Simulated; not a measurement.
# SeRb2Cl6, Hartree-Fock: a self-consistent calculation at fixed positions

Program: an electronic-structure code (development build), plane waves with its own PAW datasets. The cell is a known structure type with other elements put in, at an estimated volume. It was generated, and needn't be a real material.

## Input

Lengths are in Å, energies in eV and positions fractional. Keys for the starting density, mixing and convergence are left out.

```yaml
crystal:
  lattice:
    - [0.0, 5.006265, 5.006265]
    - [5.006265, 0.0, 5.006265]
    - [5.006265, 5.006265, 0.0]
  atoms:
    - { symbol: Se, position: [0.0, 0.0, 0.0] }
    - { symbol: Rb, position: [0.25, 0.25, 0.25] }
    - { symbol: Rb, position: [0.75, 0.75, 0.75] }
    - { symbol: Cl, position: [0.755, 0.245, 0.245] }
    - { symbol: Cl, position: [0.245, 0.755, 0.245] }
    - { symbol: Cl, position: [0.245, 0.755, 0.755] }
    - { symbol: Cl, position: [0.755, 0.245, 0.755] }
    - { symbol: Cl, position: [0.245, 0.245, 0.755] }
    - { symbol: Cl, position: [0.755, 0.755, 0.245] }
kpoints:
  mp_grid: { grid: [2, 2, 2], shift: [0, 0, 0] }
magnetization:
  spin_polarized: false
scf:
  occupations: { method: fermi_dirac, width: 0.0225 }
hamiltonian:
  pseudopotentials: { kind: paw }
  xc: hf
basis:
  ecutwfc: 420
```

## Result

The hybrid ran on the mesh above. Its free energy and density were then corrected to a 3×3×3 mesh, by adding the change that a PBE run showed between the two meshes.

- Free energy: -18281.4300 eV per cell, -2031.2700 eV per atom (its zero depends on the PAW datasets)
- Valence electrons: 76
- k-points at the start of the run: 3
- Spin: not polarised

Electrons near each atom are the smooth valence density's integral over a sphere (radii in Å: Se 1.40, Rb 1.40, Cl 1.28). The spheres may overlap, only waves up to 11 Å⁻¹ are summed, and the values aren't ionic charges.

| Atom | Electrons |
|---|---|
| Se 1 | 14.45 |
| Rb 2 | 7.45 |
| Rb 3 | 7.45 |
| Cl 4 | 6.22 |
| Cl 5 | 6.22 |
| Cl 6 | 6.22 |
| Cl 7 | 6.22 |
| Cl 8 | 6.22 |
| Cl 9 | 6.22 |

Long-wave Fourier components of the smooth valence density, as its integral over the cell times exp(-iG·r), in electrons:

| h k l | d, Å | Re | Im |
|---|---|---|---|
| 0 0 1 | 5.781 | 14.9 | 0.00 |
| 0 1 0 | 5.781 | 14.9 | 0.00 |
| 1 0 0 | 5.781 | 14.9 | 0.00 |
| 1 1 1 | 5.781 | 14.9 | 0.00 |
| 0 1 1 | 5.006 | 11.3 | 0.00 |
| 1 0 1 | 5.006 | 11.3 | 0.00 |
| 1 1 0 | 5.006 | 11.3 | 0.00 |
| 0 1 -1 | 3.540 | 12.8 | 0.00 |
| 1 0 -1 | 3.540 | 12.8 | 0.00 |
| 1 1 2 | 3.540 | 12.8 | 0.00 |
| 1 2 1 | 3.540 | 12.8 | 0.00 |
| 1 -1 0 | 3.540 | 12.8 | 0.00 |
| 2 1 1 | 3.540 | 12.8 | 0.00 |
| 0 1 2 | 3.019 | 10.3 | 0.00 |

This state isn't known to be the ground state.
